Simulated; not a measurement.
# Se4Nb2Na2, r2SCAN: a self-consistent calculation at fixed positions

Program: an electronic-structure code (development build), plane waves with its own PAW datasets. The cell is a slab in vacuum. It was generated, and needn't be a real material.

## Input

Lengths are in Å, energies in eV and positions fractional. Keys for the starting density, mixing and convergence are left out.

```yaml
crystal:
  lattice:
    - [3.481018, 0.0, 0.0]
    - [1.694497, -2.917136, 0.0]
    - [0.0, 0.0, 30.28028869]
  atoms:
    - { symbol: Se, position: [0.363393, 0.244812, 0.35511468] }
    - { symbol: Se, position: [0.666179, 0.644816, 0.6082364] }
    - { symbol: Se, position: [0.309887, 0.3186, 0.47301747] }
    - { symbol: Se, position: [0.619901, 0.613778, 0.71928933] }
    - { symbol: Nb, position: [0.996065, 0.963856, 0.41345468] }
    - { symbol: Nb, position: [0.010606, 0.928489, 0.66386671] }
    - { symbol: Na, position: [0.944848, 0.021008, 0.28071067] }
    - { symbol: Na, position: [0.938362, 0.012, 0.53746763] }
kpoints:
  mp_grid: { grid: [6, 6, 1], shift: [0.0, 0.5, 0.0] }
magnetization:
  spin_polarized: false
scf:
  occupations: { method: fermi_dirac, width: 0.0401 }
  lower_state_search: "off"
hamiltonian:
  pseudopotentials: { kind: paw }
  xc: r2scan
efield:
  axis: 3
  dipole_correction: true
basis:
  ecutwfc: 500
```

## Result

- Free energy: -34024.5178 eV per cell, -4253.0647 eV per atom (its zero depends on the PAW datasets)
- Energy extrapolated to zero smearing: -34024.5094 eV per cell
- Valence electrons: 108
- k-points at the start of the run: 18
- Spin: not polarised

Electrons near each atom are the smooth valence density's integral over a sphere (radii in Å: Se 1.40, Nb 1.40, Na 1.40). The spheres may overlap, only waves up to 11 Å⁻¹ are summed, and the values aren't ionic charges.

| Atom | Electrons |
|---|---|
| Se 1 | 15.21 |
| Se 2 | 15.30 |
| Se 3 | 15.24 |
| Se 4 | 15.15 |
| Nb 5 | 11.27 |
| Nb 6 | 11.42 |
| Na 7 | 8.25 |
| Na 8 | 8.38 |

Long-wave Fourier components of the smooth valence density, as the integral over the cell of the density times exp(-iG·r), in electrons:

| h k l | d, Å | Re | Im |
|---|---|---|---|
| 0 0 1 | 30.280 | -69.0 | 8.08 |
| 0 0 2 | 15.140 | -0.69 | -1.44 |
| 0 0 3 | 10.093 | 27.0 | -11.5 |
| 0 0 4 | 7.570 | -6.56 | 13.0 |
| 0 0 5 | 6.056 | -9.53 | -3.38 |
| 0 0 6 | 5.047 | 1.20 | -0.55 |
| 0 0 7 | 4.326 | 3.68 | -7.29 |
| 0 0 8 | 3.785 | 9.75 | 14.7 |
| 0 0 9 | 3.365 | -16.8 | -10.9 |
| 0 0 10 | 3.028 | -0.43 | 0.33 |
| 1 0 0 | 3.010 | 1.29 | 3.00 |
| 1 0 1 | 2.995 | -21.7 | -3.84 |
| 1 0 -1 | 2.995 | 17.1 | 10.8 |
| 1 1 0 | 2.969 | 6.52 | 1.39 |

This state isn't known to be the ground state.
